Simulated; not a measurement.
# V4O6, a composed functional +U: a self-consistent calculation at fixed positions

Program: an electronic-structure code (development build), plane waves with its own PAW datasets. The cell is strained, with displaced atoms. It was generated, and needn't be a real material.

## Input

Lengths are in Å, energies in eV and positions fractional. Keys for the starting density, mixing and convergence are left out.

```yaml
crystal:
  lattice:
    - [5.53853706, -0.07202036, -0.05201688]
    - [3.21139989, 4.44860339, -0.06592624]
    - [3.20896723, 1.59186781, 4.13695411]
  atoms:
    - { symbol: V, position: [0.09948603, 0.10430267, 0.1041657], spin: 2.0 }
    - { symbol: V, position: [0.3960077, 0.40399808, 0.39967443], spin: 2.0 }
    - { symbol: V, position: [0.89859232, 0.89793663, 0.89847367], spin: 2.0 }
    - { symbol: V, position: [0.60431586, 0.59831139, 0.59450222], spin: 2.0 }
    - { symbol: O, position: [0.69652127, 0.79560116, 0.2538469] }
    - { symbol: O, position: [0.24946766, 0.70248783, 0.7989598] }
    - { symbol: O, position: [0.80952672, 0.24488106, 0.70306909] }
    - { symbol: O, position: [0.30343739, 0.20395228, 0.74754649] }
    - { symbol: O, position: [0.74994224, 0.3028114, 0.19379265] }
    - { symbol: O, position: [0.2012083, 0.74588892, 0.29941118] }
kpoints:
  mp_grid: { grid: [4, 4, 4], shift: [0.0, 0.0, 0.5] }
magnetization:
  spin_polarized: true
scf:
  occupations: { method: fermi_dirac }
hamiltonian:
  pseudopotentials: { kind: paw }
  xc: { exchange: { rpw86: 0.71, b88: 0.29 }, correlation: pbe }
  hubbard:
    projectors: all-electron-ortho-atomic
    sites: [{ species: V, l: d, u: 4.55, j: 0.88 }]
basis:
  ecutwfc: 420
```

## Result

- Free energy: -15116.6772 eV per cell, -1511.6677 eV per atom (its zero depends on the PAW datasets)
- Energy extrapolated to zero smearing: -15116.6562 eV per cell
- Valence electrons: 88
- k-points at the start of the run: 32
- Spin: collinear
- Total spin moment of the cell: about 4.0 μB

Electrons near each atom are the smooth valence density's integral over a sphere (radii in Å: V 1.40, O 0.95). The spheres may overlap, only waves up to 11 Å⁻¹ are summed, and the values aren't ionic charges. The spin moments are the program's own, from other spheres that don't overlap.

| Atom | Electrons | Spin moment, μB |
|---|---|---|
| V 1 | 16.76 | 0.96 |
| V 2 | 17.16 | 0.18 |
| V 3 | 17.01 | 0.23 |
| V 4 | 17.00 | 0.85 |
| O 5 | 6.49 | -0.05 |
| O 6 | 6.38 | -0.05 |
| O 7 | 6.43 | -0.05 |
| O 8 | 6.41 | -0.05 |
| O 9 | 6.39 | -0.05 |
| O 10 | 6.46 | -0.05 |

Long-wave Fourier components of the smooth valence density, as its integral over the cell times exp(-iG·r), in electrons:

| h k l | d, Å | Re | Im |
|---|---|---|---|
| 1 1 1 | 4.652 | -0.75 | 0.12 |
| 1 0 0 | 4.214 | 0.36 | -0.02 |
| 0 1 0 | 4.194 | -0.68 | 0.06 |
| 0 0 1 | 4.180 | -0.34 | -0.32 |
| 1 1 0 | 3.737 | 20.3 | -0.28 |
| 1 0 1 | 3.735 | 20.3 | 0.67 |
| 0 1 1 | 3.693 | 20.7 | 0.09 |
| 2 1 1 | 2.755 | -33.2 | 0.40 |
| 1 2 1 | 2.727 | -33.2 | 0.41 |
| 1 1 2 | 2.719 | -33.0 | -0.27 |
| 1 -1 0 | 2.542 | 21.1 | 0.62 |
| 0 1 -1 | 2.541 | 20.7 | -0.96 |
| 1 0 -1 | 2.537 | 21.0 | -0.12 |
| 2 2 1 | 2.367 | 1.06 | 0.13 |

A later search on this cell and these settings reached a state 3.2 meV per atom lower, so the state above isn't the ground state.
